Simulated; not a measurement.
# ScMn4Al8, r2SCAN: a self-consistent calculation at fixed positions

Program: an electronic-structure code (development build), plane waves with its own PAW datasets. The cell is strained, with displaced atoms. It was generated, and needn't be a real material.

## Input

Lengths are in Å, energies in eV and positions fractional. Keys for the starting density, mixing and convergence are left out.

```yaml
crystal:
  lattice:
    - [-0.004508, -0.000911, 5.063445]
    - [4.394256, -4.39318, 2.528606]
    - [4.384176, 4.378592, -2.536418]
  atoms:
    - { symbol: Sc, position: [0.948449, 0.021895, 0.000395] }
    - { symbol: Mn, position: [0.501443, 0.988366, 0.473448] }
    - { symbol: Mn, position: [0.492553, 0.499249, 0.037271] }
    - { symbol: Mn, position: [0.064155, 0.007166, 0.520628] }
    - { symbol: Mn, position: [0.985108, 0.503772, 0.984158] }
    - { symbol: Al, position: [0.432165, 0.757173, 0.740594] }
    - { symbol: Al, position: [0.349593, 0.279952, 0.81878] }
    - { symbol: Al, position: [0.454536, 0.246367, 0.186419] }
    - { symbol: Al, position: [0.760119, 0.762009, 0.241043] }
    - { symbol: Al, position: [0.969484, 0.339748, 0.335199] }
    - { symbol: Al, position: [0.297364, 0.710628, 0.29014] }
    - { symbol: Al, position: [0.00562, 0.64458, 0.67694] }
    - { symbol: Al, position: [0.675104, 0.363082, 0.68514] }
kpoints:
  mp_grid: { grid: [4, 3, 3], shift: [0.5, 0.0, 0.0] }
magnetization:
  spin_polarized: false
scf:
  occupations: { method: fermi_dirac }
  lower_state_search: "off"
hamiltonian:
  pseudopotentials: { kind: paw }
  xc: r2scan
basis:
  ecutwfc: 500
```

## Result

- Free energy: -22076.9040 eV per cell, -1698.2234 eV per atom (its zero depends on the PAW datasets)
- Energy extrapolated to zero smearing: -22076.7217 eV per cell
- Valence electrons: 95
- k-points at the start of the run: 18
- Spin: not polarised

Electrons near each atom are the smooth valence density's integral over a sphere (radii in Å: Sc 1.40, Mn 1.40, Al 1.40). The spheres may overlap, only waves up to 11 Å⁻¹ are summed, and the values aren't ionic charges.

| Atom | Electrons |
|---|---|
| Sc 1 | 9.49 |
| Mn 2 | 14.74 |
| Mn 3 | 15.38 |
| Mn 4 | 14.82 |
| Mn 5 | 15.06 |
| Al 6 | 2.55 |
| Al 7 | 2.93 |
| Al 8 | 2.63 |
| Al 9 | 2.43 |
| Al 10 | 2.30 |
| Al 11 | 2.55 |
| Al 12 | 2.38 |
| Al 13 | 2.32 |

Long-wave Fourier components of the smooth valence density, as its integral over the cell times exp(-iG·r), in electrons:

| h k l | d, Å | Re | Im |
|---|---|---|---|
| 0 1 0 | 6.215 | 4.84 | -0.30 |
| 0 0 1 | 6.194 | 7.68 | -2.42 |
| 1 0 -1 | 4.389 | 6.19 | 0.46 |
| 0 1 1 | 4.389 | -39.9 | -2.08 |
| 1 1 -1 | 4.386 | 7.31 | 8.49 |
| 0 1 -1 | 4.385 | -40.8 | -2.49 |
| 1 0 0 | 4.385 | 5.03 | -2.28 |
| 1 1 0 | 4.383 | 6.04 | -4.26 |
| 0 2 0 | 3.107 | 45.3 | -0.80 |
| 1 -1 -1 | 3.107 | 5.60 | 5.46 |
| 1 -1 0 | 3.104 | 4.70 | -1.43 |
| 1 2 -1 | 3.103 | 7.55 | -0.21 |
| 1 2 0 | 3.103 | 5.80 | -6.17 |
| 1 0 -2 | 3.102 | 8.02 | -2.53 |

This state isn't known to be the ground state.
